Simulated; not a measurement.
# Pt6Se8Rb4, r2SCAN: a self-consistent calculation at fixed positions

Program: an electronic-structure code (development build), plane waves with its own PAW datasets. The cell is disordered. It was generated, and needn't be a real material.

## Input

Lengths are in Å, energies in eV and positions fractional. Keys for the starting density, mixing and convergence are left out.

```yaml
crystal:
  lattice:
    - [9.674021, 1.240938, -0.281529]
    - [-0.810257, 7.245229, 1.08341]
    - [-0.68126, -0.370121, 7.814141]
  atoms:
    - { symbol: Pt, position: [0.977647, 0.415095, 0.385733] }
    - { symbol: Pt, position: [0.295483, 0.947718, 0.648231] }
    - { symbol: Se, position: [0.251775, 0.327672, 0.541893] }
    - { symbol: Se, position: [0.82674, 0.087621, 0.874551] }
    - { symbol: Se, position: [0.957881, 0.954339, 0.336413] }
    - { symbol: Se, position: [0.857884, 0.623666, 0.965725] }
    - { symbol: Se, position: [0.025547, 0.821833, 0.767525] }
    - { symbol: Se, position: [0.283331, 0.890854, 0.002648] }
    - { symbol: Se, position: [0.058495, 0.186249, 0.736057] }
    - { symbol: Se, position: [0.504782, 0.447203, 0.171221] }
    - { symbol: Pt, position: [0.227755, 0.062883, 0.287154] }
    - { symbol: Pt, position: [0.351409, 0.695847, 0.338704] }
    - { symbol: Pt, position: [0.761703, 0.29895, 0.132562] }
    - { symbol: Pt, position: [0.435711, 0.193428, 0.890474] }
    - { symbol: Rb, position: [0.552905, 0.6144, 0.730118] }
    - { symbol: Rb, position: [0.174834, 0.461934, 0.025335] }
    - { symbol: Rb, position: [0.639627, 0.858141, 0.154739] }
    - { symbol: Rb, position: [0.59347, 0.153922, 0.524837] }
kpoints:
  mp_grid: { grid: [2, 3, 3], shift: [0.0, 0.5, 0.0] }
magnetization:
  spin_polarized: false
scf:
  occupations: { method: fermi_dirac }
  lower_state_search: "off"
hamiltonian:
  pseudopotentials: { kind: paw }
  xc: r2scan
basis:
  ecutwfc: 500
```

## Result

- Free energy: -132152.0009 eV per cell, -7341.7778 eV per atom (its zero depends on the PAW datasets)
- Energy extrapolated to zero smearing: -132151.7236 eV per cell
- Valence electrons: 272
- k-points at the start of the run: 10
- Spin: not polarised

Electrons near each atom are the smooth valence density's integral over a sphere (radii in Å: Pt 1.40, Se 1.40, Rb 1.40). The spheres may overlap, only waves up to 11 Å⁻¹ are summed, and the values aren't ionic charges.

| Atom | Electrons |
|---|---|
| Pt 1 | 16.54 |
| Pt 2 | 16.69 |
| Se 3 | 14.75 |
| Se 4 | 14.76 |
| Se 5 | 14.63 |
| Se 6 | 14.79 |
| Se 7 | 14.68 |
| Se 8 | 14.76 |
| Se 9 | 14.74 |
| Se 10 | 14.83 |
| Pt 11 | 16.61 |
| Pt 12 | 16.65 |
| Pt 13 | 16.61 |
| Pt 14 | 16.67 |
| Rb 15 | 7.47 |
| Rb 16 | 7.50 |
| Rb 17 | 7.48 |
| Rb 18 | 7.47 |

Long-wave Fourier components of the smooth valence density, as the integral over the cell of the density times exp(-iG·r), in electrons:

| h k l | d, Å | Re | Im |
|---|---|---|---|
| 1 0 0 | 9.683 | 16.2 | -36.4 |
| 0 0 1 | 7.746 | 17.9 | -7.29 |
| 0 1 0 | 7.324 | 26.8 | -24.1 |
| 1 0 -1 | 6.447 | -17.8 | 22.5 |
| 1 1 0 | 5.914 | 21.6 | -24.4 |
| 1 -1 0 | 5.771 | 4.49 | -23.9 |
| 1 0 1 | 5.716 | -3.93 | 46.3 |
| 0 1 1 | 5.646 | -0.37 | 32.8 |
| 0 1 -1 | 5.048 | -5.22 | -20.9 |
| 1 -1 -1 | 5.033 | -22.4 | -35.6 |
| 2 0 0 | 4.841 | -6.59 | 36.9 |
| 1 1 1 | 4.735 | -3.05 | -8.21 |
| 1 1 -1 | 4.666 | 20.1 | 29.2 |
| 2 0 -1 | 4.353 | -18.4 | 2.22 |

This state isn't known to be the ground state.
